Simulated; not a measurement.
# K2NaAlF6, RPBE: a self-consistent calculation at fixed positions

Program: an electronic-structure code (development build), plane waves with its own PAW datasets. The cell is a known structure type with other elements put in, at an estimated volume, with no exact symmetry. It was generated, and needn't be a real material.

## Input

Lengths are in Å, energies in eV and positions fractional. Keys for the starting density, mixing and convergence are left out.

```yaml
crystal:
  lattice:
    - [0.00833368, 3.97800551, 3.972554]
    - [3.96485594, 0.00924442, 3.97164426]
    - [3.96211182, 3.97435164, 0.01198755]
  atoms:
    - { symbol: K, position: [0.217004, 0.259584, 0.312554] }
    - { symbol: K, position: [0.780178, 0.72504, 0.730172] }
    - { symbol: Na, position: [0.529592, 0.524472, 0.442197] }
    - { symbol: Al, position: [0.011942, 0.995898, 0.014181] }
    - { symbol: F, position: [0.802936, 0.235754, 0.220573] }
    - { symbol: F, position: [0.208876, 0.812532, 0.24052] }
    - { symbol: F, position: [0.222076, 0.755083, 0.813992] }
    - { symbol: F, position: [0.771697, 0.234059, 0.772682] }
    - { symbol: F, position: [0.23314, 0.213962, 0.78048] }
    - { symbol: F, position: [0.740928, 0.77266, 0.281958] }
kpoints:
  mp_grid: { grid: [4, 4, 4], shift: [0.0, 0.0, 0.5] }
magnetization:
  spin_polarized: false
scf:
  occupations: { method: fermi_dirac }
  lower_state_search: "off"
hamiltonian:
  pseudopotentials: { kind: paw }
  xc: rpbe
basis:
  ecutwfc: 420
```

## Result

- Free energy: -9989.2779 eV per cell, -998.9278 eV per atom (its zero depends on the PAW datasets)
- Energy extrapolated to zero smearing: -9989.2779 eV per cell
- Valence electrons: 72
- k-points at the start of the run: 32
- Spin: not polarised

Electrons near each atom are the smooth valence density's integral over a sphere (radii in Å: K 1.40, Na 1.40, Al 1.40, F 0.96). The spheres may overlap, only waves up to 11 Å⁻¹ are summed, and the values aren't ionic charges.

| Atom | Electrons |
|---|---|
| K 1 | 7.90 |
| K 2 | 7.89 |
| Na 3 | 8.99 |
| Al 4 | 5.14 |
| F 5 | 6.83 |
| F 6 | 6.85 |
| F 7 | 6.80 |
| F 8 | 6.77 |
| F 9 | 6.82 |
| F 10 | 6.80 |

Long-wave Fourier components of the smooth valence density, as the integral over the cell of the density times exp(-iG·r), in electrons:

| h k l | d, Å | Re | Im |
|---|---|---|---|
| 1 1 1 | 4.590 | 0.51 | -0.98 |
| 1 0 0 | 4.578 | 2.44 | 1.30 |
| 0 1 0 | 4.576 | -1.51 | 0.75 |
| 0 0 1 | 4.572 | -4.37 | -2.77 |
| 1 0 1 | 3.971 | 8.49 | -1.29 |
| 1 1 0 | 3.966 | 7.94 | -6.39 |
| 0 1 1 | 3.959 | 9.08 | -0.78 |
| 2 1 1 | 2.811 | 5.74 | -3.72 |
| 1 2 1 | 2.806 | 5.66 | -2.33 |
| 1 1 2 | 2.806 | 4.89 | 2.16 |
| 1 -1 0 | 2.802 | 6.84 | -1.11 |
| 0 1 -1 | 2.802 | 5.25 | -1.50 |
| 1 0 -1 | 2.798 | 5.45 | -4.33 |
| 2 1 2 | 2.398 | -7.32 | -1.43 |

This state isn't known to be the ground state.
